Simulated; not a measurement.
# Pb2Pd2O4, LDA: a self-consistent calculation at fixed positions

Program: an electronic-structure code (development build), plane waves with its own PAW datasets. The cell is strained, with displaced atoms. It was generated, and needn't be a real material.

## Input

Lengths are in Å, energies in eV and positions fractional. Keys for the starting density, mixing and convergence are left out.

```yaml
crystal:
  lattice:
    - [-0.013474, -0.032892, 4.609746]
    - [4.640814, -2.764716, 2.310477]
    - [4.655118, 2.766153, -2.33783]
  atoms:
    - { symbol: Pb, position: [0.053557, 0.692077, 0.289147] }
    - { symbol: Pb, position: [0.012028, 0.240775, 0.751862] }
    - { symbol: Pd, position: [0.52197, 0.014533, 0.571226], spin: 1, spin_axis: [1.0, 0.0, 0.0] }
    - { symbol: Pd, position: [0.568863, 0.444814, 0.045859], spin: 1, spin_axis: [-0.5, 0.86602, 0.0] }
    - { symbol: O, position: [0.989569, 0.374737, 0.344139] }
    - { symbol: O, position: [0.533528, 0.113103, 0.169355] }
    - { symbol: O, position: [0.945878, 0.675755, 0.611853] }
    - { symbol: O, position: [0.485915, 0.849768, 0.850537] }
kpoints:
  mp_grid: { grid: [5, 4, 4], shift: [0.0, 0.5, 0.5] }
magnetization:
  noncollinear: true
  spin_orbit: false
scf:
  occupations: { method: gaussian, width: 0.0226 }
hamiltonian:
  pseudopotentials: { kind: paw }
  xc: lda
basis:
  ecutwfc: 420
```

## Result

- Free energy: -39107.9490 eV per cell, -4888.4936 eV per atom (its zero depends on the PAW datasets)
- Energy extrapolated to zero smearing: -39107.9487 eV per cell
- Valence electrons: 88
- k-points at the start of the run: 40
- Spin: spinor wavefunctions, with every site's spin moment under 0.01 μB

Electrons near each atom are the smooth valence density's integral over a sphere (radii in Å: Pb 1.40, Pd 1.40, O 0.95). The spheres may overlap, only waves up to 11 Å⁻¹ are summed, and the values aren't ionic charges.

| Atom | Electrons |
|---|---|
| Pb 1 | 12.31 |
| Pb 2 | 12.11 |
| Pd 3 | 17.79 |
| Pd 4 | 17.66 |
| O 5 | 5.86 |
| O 6 | 5.57 |
| O 7 | 5.60 |
| O 8 | 5.73 |

Long-wave Fourier components of the smooth valence density, as the integral over the cell of the density times exp(-iG·r), in electrons:

| h k l | d, Å | Re | Im |
|---|---|---|---|
| 0 0 1 | 4.732 | -2.86 | 1.18 |
| 0 1 0 | 4.731 | -1.25 | -5.19 |
| 0 1 1 | 4.648 | -11.6 | 8.20 |
| 1 0 -1 | 4.139 | -12.6 | 5.82 |
| 1 1 0 | 4.120 | -12.7 | 1.41 |
| 1 1 -1 | 3.557 | 8.28 | 1.07 |
| 1 0 0 | 3.508 | -7.90 | 6.19 |
| 1 0 -2 | 2.831 | -32.6 | -9.52 |
| 1 2 0 | 2.818 | -34.1 | -1.76 |
| 1 -1 -1 | 2.806 | 30.8 | -5.37 |
| 1 1 1 | 2.794 | 35.0 | -12.6 |
| 0 1 -1 | 2.749 | -15.2 | -15.5 |
| 0 1 2 | 2.700 | -6.32 | -5.46 |
| 0 2 1 | 2.699 | -0.94 | 7.12 |

This state isn't known to be the ground state.
